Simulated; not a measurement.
# Si3PNb4Ir4, a composed functional: a self-consistent calculation at fixed positions

Program: an electronic-structure code (development build), plane waves with its own PAW datasets. The cell is a crystal's, with a point defect. It was generated, and needn't be a real material.

## Input

Lengths are in Å, energies in eV and positions fractional. Keys for the starting density, mixing and convergence are left out.

```yaml
crystal:
  lattice:
    - [6.329659, 0.006286, -0.071392]
    - [0.00372, 3.731022, 0.109258]
    - [-0.081014, 0.209515, 7.174061]
  atoms:
    - { symbol: Si, position: [0.719574, 0.243421, 0.361734] }
    - { symbol: Si, position: [0.765509, 0.728593, 0.869653] }
    - { symbol: P, position: [0.227361, 0.253136, 0.125537] }
    - { symbol: Si, position: [0.267683, 0.750467, 0.633655] }
    - { symbol: Nb, position: [0.980669, 0.227539, 0.683229] }
    - { symbol: Nb, position: [0.52991, 0.743039, 0.172358] }
    - { symbol: Nb, position: [0.471502, 0.243857, 0.826094] }
    - { symbol: Nb, position: [0.028254, 0.75002, 0.336422] }
    - { symbol: Ir, position: [0.348964, 0.278416, 0.434029] }
    - { symbol: Ir, position: [0.155073, 0.751165, 0.929764] }
    - { symbol: Ir, position: [0.843432, 0.233536, 0.063755] }
    - { symbol: Ir, position: [0.65356, 0.762726, 0.557478] }
kpoints:
  mp_grid: { grid: [3, 5, 3], shift: [0.5, 0.0, 0.0] }
magnetization:
  spin_polarized: false
scf:
  occupations: { method: fermi_dirac }
  lower_state_search: "off"
hamiltonian:
  pseudopotentials: { kind: paw }
  xc: { exchange: b88, correlation: pbe }
basis:
  ecutwfc: 420
```

## Result

- Free energy: -68850.8782 eV per cell, -5737.5732 eV per atom (its zero depends on the PAW datasets)
- Energy extrapolated to zero smearing: -68850.7923 eV per cell
- Valence electrons: 137
- k-points at the start of the run: 23
- Spin: not polarised

Electrons near each atom are the smooth valence density's integral over a sphere (radii in Å: Si 1.40, P 1.39, Nb 1.40, Ir 1.40). The spheres may overlap, only waves up to 11 Å⁻¹ are summed, and the values aren't ionic charges.

| Atom | Electrons |
|---|---|
| Si 1 | 4.54 |
| Si 2 | 4.43 |
| P 3 | 5.45 |
| Si 4 | 4.49 |
| Nb 5 | 11.52 |
| Nb 6 | 11.56 |
| Nb 7 | 11.53 |
| Nb 8 | 11.47 |
| Ir 9 | 16.50 |
| Ir 10 | 16.57 |
| Ir 11 | 16.53 |
| Ir 12 | 16.49 |

Long-wave Fourier components of the smooth valence density, as its integral over the cell times exp(-iG·r), in electrons:

| h k l | d, Å | Re | Im |
|---|---|---|---|
| 0 0 1 | 7.163 | 0.51 | -0.11 |
| 1 0 0 | 6.328 | -0.50 | -1.19 |
| 1 0 -1 | 4.797 | 10.3 | -1.53 |
| 1 0 1 | 4.690 | 12.2 | 1.18 |
| 0 1 0 | 3.726 | 1.09 | -0.46 |
| 0 0 2 | 3.582 | 13.1 | 1.82 |
| 0 1 1 | 3.388 | 6.25 | 0.23 |
| 0 1 -1 | 3.229 | -3.34 | -3.84 |
| 1 1 0 | 3.215 | 1.52 | 3.19 |
| 1 -1 0 | 3.207 | 3.10 | 2.88 |
| 2 0 0 | 3.164 | 6.46 | -1.40 |
| 1 0 -2 | 3.148 | -23.9 | 0.57 |
| 1 0 2 | 3.087 | 22.1 | 1.68 |
| 1 -1 -1 | 2.997 | -25.9 | 0.71 |

This state isn't known to be the ground state.
